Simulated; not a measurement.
# SCs, a composed functional: a self-consistent calculation at fixed positions

Program: an electronic-structure code (development build), plane waves with its own PAW datasets. The cell is a known structure type with other elements put in, at an estimated volume. It was generated, and needn't be a real material.

## Input

Lengths are in Å, energies in eV and positions fractional. Keys for the starting density, mixing and convergence are left out.

```yaml
crystal:
  lattice:
    - [0.0, 3.229848, 3.229848]
    - [3.229848, 0.0, 3.229848]
    - [3.229848, 3.229848, 0.0]
  atoms:
    - { symbol: S, position: [0.5, 0.5, 0.5] }
    - { symbol: Cs, position: [0.0, 0.0, 0.0] }
kpoints:
  mp_grid: { grid: [5, 5, 5], shift: [0.0, 0.0, 0.0] }
magnetization:
  spin_polarized: false
scf:
  occupations: { method: fermi_dirac, width: 0.0677 }
  lower_state_search: "off"
hamiltonian:
  pseudopotentials: { kind: paw }
  xc: { exchange: { b88: 0.74, slater: 0.26 }, correlation: pbe }
basis:
  ecutwfc: 420
```

## Result

- Free energy: -6520.5731 eV per cell, -3260.2866 eV per atom (its zero depends on the PAW datasets)
- Energy extrapolated to zero smearing: -6520.5432 eV per cell
- Valence electrons: 15
- k-points at the start of the run: 10
- Spin: not polarised

Electrons near each atom are the smooth valence density's integral over a sphere (radii in Å: S 1.32, Cs 1.40). The spheres may overlap, only waves up to 11 Å⁻¹ are summed, and the values aren't ionic charges.

| Atom | Electrons |
|---|---|
| S 1 | 5.10 |
| Cs 2 | 6.70 |

Long-wave Fourier components of the smooth valence density, as its integral over the cell times exp(-iG·r), in electrons:

| h k l | d, Å | Re | Im |
|---|---|---|---|
| 0 0 1 | 3.729 | 0.71 | 0.00 |
| 0 1 0 | 3.729 | 0.71 | 0.00 |
| 1 0 0 | 3.729 | 0.71 | 0.00 |
| 1 1 1 | 3.729 | 0.71 | 0.00 |
| 0 1 1 | 3.230 | 6.42 | 0.00 |
| 1 0 1 | 3.230 | 6.42 | 0.00 |
| 1 1 0 | 3.230 | 6.42 | 0.00 |
| 0 1 -1 | 2.284 | 2.61 | 0.00 |
| 1 0 -1 | 2.284 | 2.61 | 0.00 |
| 1 1 2 | 2.284 | 2.61 | 0.00 |
| 1 2 1 | 2.284 | 2.61 | 0.00 |
| 1 -1 0 | 2.284 | 2.61 | 0.00 |
| 2 1 1 | 2.284 | 2.61 | 0.00 |
| 0 1 2 | 1.948 | -0.17 | 0.00 |

This state isn't known to be the ground state.
